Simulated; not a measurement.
# C2H4Cl2, r2SCAN: a self-consistent calculation at fixed positions

Program: an electronic-structure code (development build), plane waves with its own PAW datasets. The system is an isolated atom, molecule or cluster in a periodic box.

## Input

Lengths are in Å, energies in eV and positions fractional. Keys for the starting density, mixing and convergence are left out.

```yaml
crystal:
  lattice:
    - [13.568817, 0.0, 0.0]
    - [0.0, 12.808148, 0.0]
    - [0.0, 0.0, 12.686034]
  atoms:
    - { symbol: C, position: [0.562055235, 0.532433554, 0.551083757] }
    - { symbol: C, position: [0.490298008, 0.522836482, 0.455138553] }
    - { symbol: H, position: [0.547132684, 0.486890836, 0.606414942] }
    - { symbol: H, position: [0.568363037, 0.610167396, 0.562616529] }
    - { symbol: H, position: [0.632021441, 0.517483431, 0.515811769] }
    - { symbol: Cl, position: [0.485800008, 0.389832604, 0.413728494] }
    - { symbol: Cl, position: [0.367978559, 0.553843522, 0.510671596] }
    - { symbol: H, position: [0.502329566, 0.567765375, 0.393585058] }
kpoints:
  mp_grid: { grid: [1, 1, 1], shift: [0.0, 0.0, 0.0] }
magnetization:
  spin_polarized: false
scf:
  occupations: { method: gaussian, width: 0.0771 }
  lower_state_search: "off"
hamiltonian:
  pseudopotentials: { kind: paw }
  xc: r2scan
basis:
  ecutwfc: 500
```

## Result

- Free energy: -2734.9937 eV per cell, -341.8742 eV per atom (its zero depends on the PAW datasets)
- Energy extrapolated to zero smearing: -2734.9937 eV per cell
- Valence electrons: 26
- k-points at the start of the run: 1
- Spin: not polarised

Electrons near each atom are the smooth valence density's integral over a sphere (radii in Å: C 1.06, H 0.66, Cl 1.28). The spheres may overlap, only waves up to 11 Å⁻¹ are summed, and the values aren't ionic charges.

| Atom | Electrons |
|---|---|
| C 1 | 4.89 |
| C 2 | 4.37 |
| H 3 | 1.09 |
| H 4 | 0.99 |
| H 5 | 0.91 |
| Cl 6 | 6.35 |
| Cl 7 | 6.29 |
| H 8 | 1.03 |

Long-wave Fourier components of the smooth valence density, as its integral over the cell times exp(-iG·r), in electrons:

| h k l | d, Å | Re | Im |
|---|---|---|---|
| 1 0 0 | 13.569 | -22.2 | -3.08 |
| 0 1 0 | 12.808 | -22.7 | 0.22 |
| 0 0 1 | 12.686 | -23.3 | -2.40 |
| 1 1 0 | 9.314 | 20.0 | 3.19 |
| 1 -1 0 | 9.314 | 18.6 | 2.04 |
| 1 0 1 | 9.267 | 18.8 | 5.55 |
| 1 0 -1 | 9.267 | 20.6 | 0.38 |
| 0 1 1 | 9.013 | 18.0 | 0.92 |
| 0 1 -1 | 9.013 | 22.8 | -2.28 |
| 1 1 1 | 7.508 | -15.0 | -4.35 |
| 1 1 -1 | 7.508 | -20.9 | -0.93 |
| 1 -1 1 | 7.508 | -17.9 | -4.33 |
| 1 -1 -1 | 7.508 | -15.0 | -0.54 |
| 2 0 0 | 6.784 | 13.6 | 3.08 |

This state isn't known to be the ground state.
